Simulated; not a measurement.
# P2Se2Zr2, PBE0: a self-consistent calculation at fixed positions

Program: an electronic-structure code (development build), plane waves with its own PAW datasets. The cell is a known structure type with other elements put in, then strained and with its atoms displaced. It was generated, and needn't be a real material.

## Input

Lengths are in Å, energies in eV and positions fractional. Keys for the starting density, mixing and convergence are left out.

```yaml
crystal:
  lattice:
    - [3.699383, -0.011581, -0.004332]
    - [-0.011581, 3.670933, 0.006181]
    - [-0.008974, 0.012805, 7.621018]
  atoms:
    - { symbol: P, position: [0.983361, 0.99722, 0.962263] }
    - { symbol: P, position: [0.486805, 0.460685, 0.973555] }
    - { symbol: Se, position: [0.522813, 0.000574, 0.623931] }
    - { symbol: Se, position: [0.951451, 0.49671, 0.375008] }
    - { symbol: Zr, position: [0.535138, 0.990691, 0.262746] }
    - { symbol: Zr, position: [0.994255, 0.511805, 0.729438] }
kpoints:
  mp_grid: { grid: [3, 3, 2], shift: [0, 0, 0] }
magnetization:
  spin_polarized: false
scf:
  occupations: { method: cold, width: 0.1355 }
hamiltonian:
  pseudopotentials: { kind: paw }
  xc: pbe0
basis:
  ecutwfc: 420
```

## Result

The hybrid ran on the mesh above. Its free energy and density were then corrected to a 5×5×3 mesh, by adding the change that a PBE run showed between the two meshes.

- Free energy: -20831.0853 eV per cell, -3471.8475 eV per atom (its zero depends on the PAW datasets)
- Valence electrons: 66
- k-points at the start of the run: 10
- Spin: not polarised

Electrons near each atom are the smooth valence density's integral over a sphere (radii in Å: P 1.39, Se 1.40, Zr 1.40). The spheres may overlap, only waves up to 11 Å⁻¹ are summed, and the values aren't ionic charges.

| Atom | Electrons |
|---|---|
| P 1 | 4.77 |
| P 2 | 4.72 |
| Se 3 | 15.39 |
| Se 4 | 15.42 |
| Zr 5 | 10.05 |
| Zr 6 | 10.31 |

Long-wave Fourier components of the smooth valence density, as its integral over the cell times exp(-iG·r), in electrons:

| h k l | d, Å | Re | Im |
|---|---|---|---|
| 0 0 1 | 7.621 | -15.0 | 1.61 |
| 0 0 2 | 3.811 | -9.52 | 1.38 |
| 1 0 0 | 3.699 | -0.19 | 7.41 |
| 0 1 0 | 3.671 | 0.02 | 0.12 |
| 1 0 -1 | 3.331 | -2.50 | -0.97 |
| 1 0 1 | 3.325 | 2.52 | -6.59 |
| 0 1 1 | 3.312 | 0.09 | 3.10 |
| 0 1 -1 | 3.303 | 0.45 | -3.85 |
| 1 0 -2 | 2.657 | 1.46 | -18.9 |
| 1 0 2 | 2.651 | -2.04 | 16.4 |
| 0 1 2 | 2.648 | 0.34 | -18.8 |
| 0 1 -2 | 2.639 | -0.24 | 16.9 |
| 1 -1 0 | 2.614 | -26.5 | -0.68 |
| 1 1 0 | 2.598 | -26.4 | -0.17 |

This state isn't known to be the ground state.
